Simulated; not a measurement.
# Bi2N4ClEu, r2SCAN: a self-consistent calculation at fixed positions

Program: an electronic-structure code (development build), plane waves with its own PAW datasets. The cell is a known structure type with other elements put in, then strained and with its atoms displaced. It was generated, and needn't be a real material.

## Input

Lengths are in Å, energies in eV and positions fractional. Keys for the starting density, mixing and convergence are left out.

```yaml
crystal:
  lattice:
    - [3.9458, 0.003423, -0.003812]
    - [0.003423, 3.906064, -0.029121]
    - [-0.008775, -0.067032, 9.031193]
  atoms:
    - { symbol: Bi, position: [0.449512, 0.47071, 0.740382] }
    - { symbol: Bi, position: [0.532389, 0.572097, 0.269617] }
    - { symbol: "N", position: [0.51311, 0.028664, 0.861182] }
    - { symbol: "N", position: [0.951577, 0.491394, 0.825203] }
    - { symbol: "N", position: [0.500179, 0.046108, 0.13227] }
    - { symbol: "N", position: [0.948348, 0.448383, 0.169647] }
    - { symbol: Cl, position: [0.017847, 0.981374, 0.547901] }
    - { symbol: Eu, position: [0.045196, 0.036479, 0.001197] }
kpoints:
  mp_grid: { grid: [5, 5, 2], shift: [0.0, 0.0, 0.0] }
magnetization:
  spin_polarized: false
scf:
  occupations: { method: fermi_dirac }
hamiltonian:
  pseudopotentials: { kind: paw }
  xc: r2scan
basis:
  ecutwfc: 500
```

## Result

- Free energy: -36214.0682 eV per cell, -4526.7585 eV per atom (its zero depends on the PAW datasets)
- Energy extrapolated to zero smearing: -36213.9462 eV per cell
- Valence electrons: 74
- k-points at the start of the run: 26
- Spin: not polarised

Electrons near each atom are the smooth valence density's integral over a sphere (radii in Å: Bi 1.40, N 1.02, Cl 1.28, Eu 1.40). The spheres may overlap, only waves up to 11 Å⁻¹ are summed, and the values aren't ionic charges.

| Atom | Electrons |
|---|---|
| Bi 1 | 12.99 |
| Bi 2 | 12.99 |
| N 3 | 4.81 |
| N 4 | 4.83 |
| N 5 | 4.77 |
| N 6 | 4.89 |
| Cl 7 | 6.19 |
| Eu 8 | 15.03 |

Long-wave Fourier components of the smooth valence density, as its integral over the cell times exp(-iG·r), in electrons:

| h k l | d, Å | Re | Im |
|---|---|---|---|
| 0 0 1 | 9.030 | 17.8 | 2.11 |
| 0 0 2 | 4.515 | -10.1 | -2.02 |
| 1 0 0 | 3.946 | -3.28 | -2.11 |
| 0 1 0 | 3.906 | -2.41 | -3.00 |
| 1 0 -1 | 3.618 | 1.95 | -2.73 |
| 1 0 1 | 3.613 | 11.1 | 0.16 |
| 0 1 -1 | 3.604 | 5.36 | -5.73 |
| 0 1 1 | 3.566 | 13.9 | -4.91 |
| 0 0 3 | 3.010 | -0.88 | 1.46 |
| 0 1 -2 | 2.976 | 31.3 | 0.02 |
| 1 0 -2 | 2.974 | 25.0 | -0.14 |
| 1 0 2 | 2.968 | 22.8 | -6.40 |
| 0 1 2 | 2.932 | 27.0 | -5.58 |
| 1 1 0 | 2.778 | 11.1 | -6.71 |

This state isn't known to be the ground state.
